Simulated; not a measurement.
# KF3Au, r2SCAN: a self-consistent calculation at fixed positions

Program: an electronic-structure code (development build), plane waves with its own PAW datasets. The cell is a known structure type with other elements put in, at an estimated volume. It was generated, and needn't be a real material.

## Input

Lengths are in Å, energies in eV and positions fractional. Keys for the starting density, mixing and convergence are left out.

```yaml
crystal:
  lattice:
    - [4.256086, 0.0, 0.0]
    - [0.0, 4.256086, 0.0]
    - [0.0, 0.0, 4.256086]
  atoms:
    - { symbol: K, position: [0.0, 0.0, 0.0] }
    - { symbol: F, position: [0.0, 0.5, 0.5] }
    - { symbol: F, position: [0.5, 0.0, 0.5] }
    - { symbol: F, position: [0.5, 0.5, 0.0] }
    - { symbol: Au, position: [0.5, 0.5, 0.5] }
kpoints:
  mp_grid: { grid: [4, 4, 4], shift: [0.0, 0.0, 0.0] }
magnetization:
  spin_polarized: false
scf:
  occupations: { method: fermi_dirac }
  lower_state_search: "off"
hamiltonian:
  pseudopotentials: { kind: paw }
  xc: r2scan
basis:
  ecutwfc: 500
```

## Result

- Free energy: -17135.0692 eV per cell, -3427.0138 eV per atom (its zero depends on the PAW datasets)
- Energy extrapolated to zero smearing: -17135.0509 eV per cell
- Valence electrons: 49
- k-points at the start of the run: 10
- Spin: not polarised

Electrons near each atom are the smooth valence density's integral over a sphere (radii in Å: K 1.40, F 0.96, Au 1.40). The spheres may overlap, only waves up to 11 Å⁻¹ are summed, and the values aren't ionic charges.

| Atom | Electrons |
|---|---|
| K 1 | 7.79 |
| F 2 | 6.73 |
| F 3 | 6.73 |
| F 4 | 6.73 |
| Au 5 | 17.91 |

Long-wave Fourier components of the smooth valence density, as its integral over the cell times exp(-iG·r), in electrons:

| h k l | d, Å | Re | Im |
|---|---|---|---|
| 0 0 1 | 4.256 | -14.5 | 0.00 |
| 0 1 0 | 4.256 | -14.5 | 0.00 |
| 1 0 0 | 4.256 | -14.5 | 0.00 |
| 0 1 1 | 3.010 | 11.3 | 0.00 |
| 0 1 -1 | 3.010 | 11.3 | 0.00 |
| 1 0 1 | 3.010 | 11.3 | 0.00 |
| 1 0 -1 | 3.010 | 11.3 | 0.00 |
| 1 1 0 | 3.010 | 11.3 | 0.00 |
| 1 -1 0 | 3.010 | 11.3 | 0.00 |
| 1 1 1 | 2.457 | 8.96 | 0.00 |
| 1 1 -1 | 2.457 | 8.96 | 0.00 |
| 1 -1 1 | 2.457 | 8.96 | 0.00 |
| 1 -1 -1 | 2.457 | 8.96 | 0.00 |
| 0 0 2 | 2.128 | 24.0 | 0.00 |

This state isn't known to be the ground state.
